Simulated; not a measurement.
# Cs, r2SCAN: a self-consistent calculation at fixed positions

Program: an electronic-structure code (development build), plane waves with its own PAW datasets. The cell is a known structure type with other elements put in, at an estimated volume. It was generated, and needn't be a real material.

## Input

Lengths are in Å, energies in eV and positions fractional. Keys for the starting density, mixing and convergence are left out.

```yaml
crystal:
  lattice:
    - [0.0, 2.94167, 2.94167]
    - [2.94167, 0.0, 2.94167]
    - [2.94167, 2.94167, 0.0]
  atoms:
    - { symbol: Cs, position: [0.0, 0.0, 0.0] }
kpoints:
  mp_grid: { grid: [5, 5, 5], shift: [0.0, 0.0, 0.0] }
magnetization:
  spin_polarized: false
scf:
  occupations: { method: fermi_dirac }
  lower_state_search: "off"
hamiltonian:
  pseudopotentials: { kind: paw }
  xc: r2scan
basis:
  ecutwfc: 500
```

## Result

- Free energy: -5685.2966 eV per cell, -5685.2966 eV per atom (its zero depends on the PAW datasets)
- Energy extrapolated to zero smearing: -5685.2662 eV per cell
- Valence electrons: 9
- k-points at the start of the run: 10
- Spin: not polarised

Electrons near each atom are the smooth valence density's integral over a sphere (radii in Å: Cs 1.40). The spheres may overlap, only waves up to 11 Å⁻¹ are summed, and the values aren't ionic charges.

| Atom | Electrons |
|---|---|
| Cs 1 | 6.70 |

Long-wave Fourier components of the smooth valence density, as its integral over the cell times exp(-iG·r), in electrons:

| h k l | d, Å | Re | Im |
|---|---|---|---|
| 0 0 1 | 3.397 | 3.63 | 0.00 |
| 0 1 0 | 3.397 | 3.63 | 0.00 |
| 1 0 0 | 3.397 | 3.63 | 0.00 |
| 1 1 1 | 3.397 | 3.63 | 0.00 |
| 0 1 1 | 2.942 | 2.90 | 0.00 |
| 1 0 1 | 2.942 | 2.90 | 0.00 |
| 1 1 0 | 2.942 | 2.90 | 0.00 |
| 0 1 -1 | 2.080 | 0.80 | 0.00 |
| 1 0 -1 | 2.080 | 0.80 | 0.00 |
| 1 1 2 | 2.080 | 0.80 | 0.00 |
| 1 -1 0 | 2.080 | 0.80 | 0.00 |
| 1 2 1 | 2.080 | 0.80 | 0.00 |
| 2 1 1 | 2.080 | 0.80 | 0.00 |
| 0 1 2 | 1.774 | 0.10 | 0.00 |

This state isn't known to be the ground state.
